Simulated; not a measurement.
# Ga9Co3Tm3, r2SCAN: a self-consistent calculation at fixed positions

Program: an electronic-structure code (development build), plane waves with its own PAW datasets. The cell is a known structure type with other elements put in, at an estimated volume. It was generated, and needn't be a real material.

## Input

Lengths are in Å, energies in eV and positions fractional. Keys for the starting density, mixing and convergence are left out.

```yaml
crystal:
  lattice:
    - [6.315231, 0.0, 0.0]
    - [0.0, 6.315231, 0.0]
    - [0.0, 0.0, 6.315231]
  atoms:
    - { symbol: Ga, position: [0.5, 0.5, 0.5] }
    - { symbol: Ga, position: [0.2113, 0.2113, 0.2113] }
    - { symbol: Ga, position: [0.7887, 0.2113, 0.2113] }
    - { symbol: Ga, position: [0.7887, 0.7887, 0.2113] }
    - { symbol: Ga, position: [0.2113, 0.7887, 0.2113] }
    - { symbol: Ga, position: [0.2113, 0.7887, 0.7887] }
    - { symbol: Ga, position: [0.7887, 0.7887, 0.7887] }
    - { symbol: Ga, position: [0.7887, 0.2113, 0.7887] }
    - { symbol: Ga, position: [0.2113, 0.2113, 0.7887] }
    - { symbol: Co, position: [0.5, 0.0, 0.0] }
    - { symbol: Co, position: [0.0, 0.5, 0.0] }
    - { symbol: Co, position: [0.0, 0.0, 0.5] }
    - { symbol: Tm, position: [0.0, 0.5, 0.5] }
    - { symbol: Tm, position: [0.5, 0.0, 0.5] }
    - { symbol: Tm, position: [0.5, 0.5, 0.0] }
kpoints:
  mp_grid: { grid: [3, 3, 3], shift: [0.5, 0.5, 0.5] }
magnetization:
  spin_polarized: false
scf:
  occupations: { method: gaussian, width: 0.0462 }
hamiltonian:
  pseudopotentials: { kind: paw }
  xc: r2scan
basis:
  ecutwfc: 500
```

## Result

- Free energy: -88278.6321 eV per cell, -5885.2421 eV per atom (its zero depends on the PAW datasets)
- Energy extrapolated to zero smearing: -88278.6085 eV per cell
- Valence electrons: 237
- k-points at the start of the run: 14 (the crystal's symmetry wasn't imposed)
- Spin: not polarised

Electrons near each atom are the smooth valence density's integral over a sphere (radii in Å: Ga 1.40, Co 1.39, Tm 1.40). The spheres may overlap, only waves up to 11 Å⁻¹ are summed, and the values aren't ionic charges.

| Atom | Electrons |
|---|---|
| Ga 1 | 11.97 |
| Ga 2 | 12.19 |
| Ga 3 | 12.19 |
| Ga 4 | 12.19 |
| Ga 5 | 12.19 |
| Ga 6 | 12.19 |
| Ga 7 | 12.19 |
| Ga 8 | 12.19 |
| Ga 9 | 12.19 |
| Co 10 | 16.82 |
| Co 11 | 16.82 |
| Co 12 | 16.82 |
| Tm 13 | 20.99 |
| Tm 14 | 20.99 |
| Tm 15 | 20.99 |

Long-wave Fourier components of the smooth valence density, as its integral over the cell times exp(-iG·r), in electrons:

| h k l | d, Å | Re | Im |
|---|---|---|---|
| 0 0 1 | 6.315 | 5.97 | 0.00 |
| 0 1 0 | 6.315 | 5.97 | 0.00 |
| 1 0 0 | 6.315 | 5.97 | 0.00 |
| 0 1 1 | 4.465 | -17.9 | 0.00 |
| 0 1 -1 | 4.465 | -17.9 | 0.00 |
| 1 0 1 | 4.465 | -17.9 | 0.00 |
| 1 0 -1 | 4.465 | -17.9 | 0.00 |
| 1 1 0 | 4.465 | -17.9 | 0.00 |
| 1 -1 0 | 4.465 | -17.9 | 0.00 |
| 1 1 1 | 3.646 | 1.90 | 0.00 |
| 1 1 -1 | 3.646 | 1.89 | 0.00 |
| 1 -1 1 | 3.646 | 1.89 | 0.00 |
| 1 -1 -1 | 3.646 | 1.89 | 0.00 |
| 0 0 2 | 3.158 | 30.7 | 0.00 |

This state isn't known to be the ground state.
